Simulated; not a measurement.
# CH2F2, PBE: a self-consistent calculation at fixed positions

Program: an electronic-structure code (development build), plane waves with its own PAW datasets. The system is an isolated atom, molecule or cluster in a periodic box.

## Input

Lengths are in Å, energies in eV and positions fractional. Keys for the starting density, mixing and convergence are left out.

```yaml
crystal:
  lattice:
    - [10.399422, 0.0, 0.0]
    - [0.0, 10.371807, 0.0]
    - [0.0, 0.0, 10.67444]
  atoms:
    - { symbol: C, position: [0.512680899, 0.483305503, 0.490462751] }
    - { symbol: H, position: [0.530569245, 0.583419825, 0.471371708] }
    - { symbol: F, position: [0.551731647, 0.454998367, 0.595230374] }
    - { symbol: F, position: [0.584526029, 0.416580175, 0.404769626] }
    - { symbol: H, position: [0.415473971, 0.469302282, 0.473189697] }
kpoints:
  mp_grid: { grid: [1, 1, 1], shift: [0.0, 0.0, 0.0] }
magnetization:
  spin_polarized: false
scf:
  occupations: { method: fermi_dirac, width: 0.0391 }
  lower_state_search: "off"
hamiltonian:
  pseudopotentials: { kind: paw }
  xc: pbe
basis:
  ecutwfc: 420
```

## Result

- Free energy: -1898.1239 eV per cell, -379.6248 eV per atom (its zero depends on the PAW datasets)
- Energy extrapolated to zero smearing: -1898.1239 eV per cell
- Valence electrons: 20
- k-points at the start of the run: 1
- Spin: not polarised

Electrons near each atom are the smooth valence density's integral over a sphere (radii in Å: C 1.06, H 0.66, F 0.96). The spheres may overlap, only waves up to 11 Å⁻¹ are summed, and the values aren't ionic charges.

| Atom | Electrons |
|---|---|
| C 1 | 5.90 |
| H 2 | 0.93 |
| F 3 | 7.01 |
| F 4 | 6.84 |
| H 5 | 0.97 |

Long-wave Fourier components of the smooth valence density, as its integral over the cell times exp(-iG·r), in electrons:

| h k l | d, Å | Re | Im |
|---|---|---|---|
| 0 0 1 | 10.674 | -16.9 | -0.59 |
| 1 0 0 | 10.399 | -17.9 | 5.78 |
| 0 1 0 | 10.372 | -18.0 | -5.54 |
| 1 0 1 | 7.449 | 15.9 | -4.45 |
| 1 0 -1 | 7.449 | 14.5 | -4.86 |
| 0 1 1 | 7.439 | 14.5 | 4.65 |
| 0 1 -1 | 7.439 | 16.1 | 4.31 |
| 1 1 0 | 7.344 | 18.4 | -0.25 |
| 1 -1 0 | 7.344 | 14.0 | -9.87 |
| 1 1 1 | 6.050 | -15.4 | -0.28 |
| 1 1 -1 | 6.050 | -15.7 | 0.66 |
| 1 -1 1 | 6.050 | -13.1 | 8.67 |
| 1 -1 -1 | 6.050 | -10.9 | 7.22 |
| 0 0 2 | 5.337 | 9.42 | 1.02 |

This state isn't known to be the ground state.
